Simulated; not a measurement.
# W4Zr2, PBE: a self-consistent calculation at fixed positions

Program: an electronic-structure code (development build), plane waves with its own PAW datasets. The cell is a known structure type with other elements put in, at an estimated volume. It was generated, and needn't be a real material.

## Input

Lengths are in Å, energies in eV and positions fractional. Keys for the starting density, mixing and convergence are left out.

```yaml
crystal:
  lattice:
    - [0.0, 3.681072, 3.681072]
    - [3.681072, 0.0, 3.681072]
    - [3.681072, 3.681072, 0.0]
  atoms:
    - { symbol: W, position: [0.625, 0.625, 0.625] }
    - { symbol: W, position: [0.125, 0.625, 0.625] }
    - { symbol: W, position: [0.625, 0.625, 0.125] }
    - { symbol: W, position: [0.625, 0.125, 0.625] }
    - { symbol: Zr, position: [0.0, 0.0, 0.0] }
    - { symbol: Zr, position: [0.25, 0.25, 0.25] }
kpoints:
  mp_grid: { grid: [4, 4, 4], shift: [0.0, 0.0, 0.0] }
magnetization:
  spin_polarized: false
scf:
  occupations: { method: fermi_dirac, width: 0.1307 }
  lower_state_search: "off"
hamiltonian:
  pseudopotentials: { kind: paw }
  xc: pbe
basis:
  ecutwfc: 420
```

## Result

- Free energy: -49906.9027 eV per cell, -8317.8171 eV per atom (its zero depends on the PAW datasets)
- Energy extrapolated to zero smearing: -49906.8447 eV per cell
- Valence electrons: 80
- k-points at the start of the run: 8
- Spin: not polarised

Electrons near each atom are the smooth valence density's integral over a sphere (radii in Å: W 1.40, Zr 1.40). The spheres may overlap, only waves up to 11 Å⁻¹ are summed, and the values aren't ionic charges.

| Atom | Electrons |
|---|---|
| W 1 | 13.00 |
| W 2 | 13.00 |
| W 3 | 13.00 |
| W 4 | 13.00 |
| Zr 5 | 10.21 |
| Zr 6 | 10.21 |

Long-wave Fourier components of the smooth valence density, as its integral over the cell times exp(-iG·r), in electrons:

| h k l | d, Å | Re | Im |
|---|---|---|---|
| 1 1 1 | 4.250 | -5.93 | -5.93 |
| 0 0 1 | 4.250 | -5.93 | 5.93 |
| 0 1 0 | 4.250 | -5.93 | 5.93 |
| 1 0 0 | 4.250 | -5.93 | 5.93 |
| 0 1 -1 | 2.603 | 9.87 | 0.00 |
| 1 0 -1 | 2.603 | 9.87 | 0.00 |
| 1 1 2 | 2.603 | 9.87 | 0.00 |
| 1 2 1 | 2.603 | 9.87 | 0.00 |
| 1 -1 0 | 2.603 | 9.87 | 0.00 |
| 2 1 1 | 2.603 | 9.87 | 0.00 |
| 0 1 2 | 2.220 | 10.5 | 10.5 |
| 0 2 1 | 2.220 | 10.5 | 10.5 |
| 1 0 2 | 2.220 | 10.5 | 10.5 |
| 1 2 2 | 2.220 | 10.5 | -10.5 |

This state isn't known to be the ground state.
